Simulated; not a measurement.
# CdHgO2, PBE: a self-consistent calculation at fixed positions

Program: an electronic-structure code (development build), plane waves with its own PAW datasets. The cell is a known structure type with other elements put in, then strained and with its atoms displaced. It was generated, and needn't be a real material.

## Input

Lengths are in Å, energies in eV and positions fractional. Keys for the starting density, mixing and convergence are left out.

```yaml
crystal:
  lattice:
    - [2.994588, 1.760212, -0.032903]
    - [2.94426, -1.673713, -0.089263]
    - [0.2503, -0.094029, -5.823429]
  atoms:
    - { symbol: Cd, position: [0.995767, 0.023351, 0.007739] }
    - { symbol: Hg, position: [0.523311, 0.514115, 0.483598] }
    - { symbol: O, position: [0.381554, 0.366599, 0.203354] }
    - { symbol: O, position: [0.686343, 0.672782, 0.804578] }
kpoints:
  mp_grid: { grid: [6, 6, 3], shift: [0.0, 0.0, 0.0] }
magnetization:
  spin_polarized: false
scf:
  occupations: { method: tetrahedron }
  lower_state_search: "off"
hamiltonian:
  pseudopotentials: { kind: paw }
  xc: pbe
basis:
  ecutwfc: 420
```

## Result

- Free energy: -23200.0392 eV per cell, -5800.0098 eV per atom (its zero depends on the PAW datasets)
- Valence electrons: 52
- k-points at the start of the run: 56
- Spin: not polarised

Electrons near each atom are the smooth valence density's integral over a sphere (radii in Å: Cd 1.40, Hg 1.40, O 0.95). The spheres may overlap, only waves up to 11 Å⁻¹ are summed, and the values aren't ionic charges.

| Atom | Electrons |
|---|---|
| Cd 1 | 18.82 |
| Hg 2 | 18.80 |
| O 3 | 5.70 |
| O 4 | 5.57 |

Long-wave Fourier components of the smooth valence density, as its integral over the cell times exp(-iG·r), in electrons:

| h k l | d, Å | Re | Im |
|---|---|---|---|
| 0 0 1 | 5.815 | 3.94 | -2.68 |
| 1 0 0 | 3.010 | -3.88 | 3.26 |
| 1 1 0 | 2.963 | 22.3 | -3.47 |
| 0 1 0 | 2.930 | -4.01 | -0.24 |
| 0 0 2 | 2.907 | 17.9 | 1.56 |
| 1 1 1 | 2.711 | 7.18 | -2.93 |
| 0 1 1 | 2.683 | 15.6 | -1.09 |
| 1 0 1 | 2.676 | 16.0 | 1.09 |
| 1 0 -1 | 2.670 | 28.0 | -2.76 |
| 1 1 -1 | 2.574 | -5.64 | 5.14 |
| 0 1 -1 | 2.555 | 27.1 | -3.69 |
| 1 1 2 | 2.145 | 23.8 | -4.56 |
| 0 1 2 | 2.129 | 0.96 | -3.38 |
| 1 0 2 | 2.094 | 1.26 | -1.14 |

This state isn't known to be the ground state.
